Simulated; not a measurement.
# Gd2Zn6Ge3, a composed functional: a self-consistent calculation at fixed positions

Program: an electronic-structure code (development build), plane waves with its own PAW datasets. The cell is strained, with displaced atoms. It was generated, and needn't be a real material.

## Input

Lengths are in Å, energies in eV and positions fractional. Keys for the starting density, mixing and convergence are left out.

```yaml
crystal:
  lattice:
    - [3.87936, 6.647281, 0.023317]
    - [-3.809179, 6.606762, -0.002475]
    - [0.013686, 0.006385, 4.032838]
  atoms:
    - { symbol: Gd, position: [0.333988, 0.317728, 0.043109] }
    - { symbol: Gd, position: [0.635125, 0.660622, 0.025842] }
    - { symbol: Zn, position: [0.729963, 0.246334, 0.482677] }
    - { symbol: Zn, position: [0.306703, 0.990377, 0.540463] }
    - { symbol: Zn, position: [0.024233, 0.712071, 0.519265] }
    - { symbol: Ge, position: [0.37531, 0.584831, 0.506988] }
    - { symbol: Ge, position: [0.608808, 0.001766, 0.493059] }
    - { symbol: Ge, position: [0.015969, 0.353633, 0.485431] }
    - { symbol: Zn, position: [0.233997, 0.765335, 0.011841] }
    - { symbol: Zn, position: [0.807558, 0.995025, 0.976403] }
    - { symbol: Zn, position: [0.031601, 0.154206, 0.07341] }
kpoints:
  mp_grid: { grid: [3, 3, 5], shift: [0.5, 0.0, 0.0] }
magnetization:
  spin_polarized: false
scf:
  occupations: { method: gaussian, width: 0.0146 }
  lower_state_search: standard
hamiltonian:
  pseudopotentials: { kind: paw }
  xc: { exchange: r2scan, correlation: pbe }
basis:
  ecutwfc: 500
```

## Result

- Free energy: -51535.0810 eV per cell, -4685.0074 eV per atom (its zero depends on the PAW datasets)
- Energy extrapolated to zero smearing: -51535.0806 eV per cell
- Valence electrons: 150
- k-points at the start of the run: 23
- Spin: not polarised

Electrons near each atom are the smooth valence density's integral over a sphere (radii in Å: Gd 1.40, Zn 1.40, Ge 1.40). The spheres may overlap, only waves up to 11 Å⁻¹ are summed, and the values aren't ionic charges.

| Atom | Electrons |
|---|---|
| Gd 1 | 15.88 |
| Gd 2 | 15.86 |
| Zn 3 | 11.35 |
| Zn 4 | 11.35 |
| Zn 5 | 11.22 |
| Ge 6 | 13.32 |
| Ge 7 | 13.24 |
| Ge 8 | 13.19 |
| Zn 9 | 11.57 |
| Zn 10 | 11.44 |
| Zn 11 | 11.56 |

Long-wave Fourier components of the smooth valence density, as its integral over the cell times exp(-iG·r), in electrons:

| h k l | d, Å | Re | Im |
|---|---|---|---|
| 1 0 0 | 6.681 | -3.14 | -7.96 |
| 1 1 0 | 6.627 | 5.88 | 2.17 |
| 0 1 0 | 6.620 | 6.09 | -2.29 |
| 0 0 1 | 4.033 | -9.00 | -7.67 |
| 2 1 0 | 3.848 | -1.80 | -9.44 |
| 1 -1 0 | 3.844 | -2.44 | 22.8 |
| 1 2 0 | 3.813 | -7.33 | 15.8 |
| 1 0 1 | 3.464 | -1.02 | -2.05 |
| 0 1 -1 | 3.450 | 8.93 | 1.94 |
| 1 1 1 | 3.450 | 1.34 | -4.17 |
| 1 0 -1 | 3.441 | -0.54 | 0.39 |
| 1 1 -1 | 3.440 | 8.36 | -4.68 |
| 0 1 1 | 3.438 | -5.40 | 7.99 |
| 2 0 0 | 3.340 | -8.89 | -1.57 |

This state isn't known to be the ground state.
